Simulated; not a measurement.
# O4Na10S2Ni2, PBE: a self-consistent calculation at fixed positions

Program: an electronic-structure code (development build), plane waves with its own PAW datasets. The cell is strained, with displaced atoms. It was generated, and needn't be a real material.

## Input

Lengths are in Å, energies in eV and positions fractional. Keys for the starting density, mixing and convergence are left out.

```yaml
crystal:
  lattice:
    - [8.906425, -0.149952, -0.155157]
    - [-0.074976, 4.704495, 0.110391]
    - [4.315366, 0.121173, 7.92709]
  atoms:
    - { symbol: O, position: [0.391034, 0.997782, 0.213349] }
    - { symbol: O, position: [0.858789, 0.016755, 0.22692] }
    - { symbol: O, position: [0.107445, 0.928307, 0.776065] }
    - { symbol: O, position: [0.611753, 0.986311, 0.770509] }
    - { symbol: Na, position: [0.351498, 0.47306, 0.253329] }
    - { symbol: Na, position: [0.873424, 0.500374, 0.225939] }
    - { symbol: Na, position: [0.121534, 0.036168, 0.241516] }
    - { symbol: Na, position: [0.627392, 0.000989, 0.24515] }
    - { symbol: Na, position: [0.122455, 0.448535, 0.749877] }
    - { symbol: Na, position: [0.646217, 0.482627, 0.731541] }
    - { symbol: Na, position: [0.382622, 0.991234, 0.752357] }
    - { symbol: Na, position: [0.870846, 0.038706, 0.741687] }
    - { symbol: S, position: [0.004717, 0.472067, 0.487199] }
    - { symbol: S, position: [0.506741, 0.477774, 0.52402] }
    - { symbol: Na, position: [0.276831, 0.000852, 0.509458] }
    - { symbol: Na, position: [0.737649, 0.028206, 0.518339] }
    - { symbol: Ni, position: [0.993828, 0.984134, 0.000677] }
    - { symbol: Ni, position: [0.513317, 0.950369, 0.964255] }
kpoints:
  mp_grid: { grid: [3, 4, 3], shift: [0.5, 0.5, 0.0] }
magnetization:
  spin_polarized: false
scf:
  occupations: { method: fermi_dirac }
  lower_state_search: "off"
hamiltonian:
  pseudopotentials: { kind: paw }
  xc: pbe
basis:
  ecutwfc: 420
```

## Result

- Free energy: -30624.4909 eV per cell, -1701.3606 eV per atom (its zero depends on the PAW datasets)
- Energy extrapolated to zero smearing: -30624.2687 eV per cell
- Valence electrons: 162
- k-points at the start of the run: 18
- Spin: not polarised

Electrons near each atom are the smooth valence density's integral over a sphere (radii in Å: O 0.95, Na 1.40, S 1.32, Ni 1.38). The spheres may overlap, only waves up to 11 Å⁻¹ are summed, and the values aren't ionic charges.

| Atom | Electrons |
|---|---|
| O 1 | 5.58 |
| O 2 | 5.64 |
| O 3 | 5.63 |
| O 4 | 5.92 |
| Na 5 | 8.33 |
| Na 6 | 8.34 |
| Na 7 | 8.35 |
| Na 8 | 8.62 |
| Na 9 | 8.35 |
| Na 10 | 8.40 |
| Na 11 | 8.52 |
| Na 12 | 8.43 |
| S 13 | 5.25 |
| S 14 | 5.26 |
| Na 15 | 8.39 |
| Na 16 | 8.55 |
| Ni 17 | 17.98 |
| Ni 18 | 18.67 |

Long-wave Fourier components of the smooth valence density, as its integral over the cell times exp(-iG·r), in electrons:

| h k l | d, Å | Re | Im |
|---|---|---|---|
| 0 0 1 | 7.995 | 10.5 | 5.69 |
| 1 0 0 | 7.889 | -1.14 | 3.93 |
| 1 0 1 | 7.668 | 1.60 | -3.57 |
| 0 1 0 | 4.699 | 58.8 | -1.76 |
| 1 0 -1 | 4.641 | 4.81 | 5.66 |
| 1 0 2 | 4.506 | 3.09 | -4.65 |
| 2 0 1 | 4.450 | 58.3 | 4.68 |
| 0 1 1 | 4.137 | 24.1 | 13.2 |
| 1 -1 0 | 4.131 | -4.93 | 8.38 |
| 1 -1 1 | 4.014 | 2.54 | -2.03 |
| 1 1 1 | 3.998 | 2.02 | -0.98 |
| 0 0 2 | 3.997 | -27.0 | -2.81 |
| 0 1 -1 | 3.970 | 28.6 | 5.31 |
| 1 1 0 | 3.949 | -3.08 | -2.23 |

This state isn't known to be the ground state.
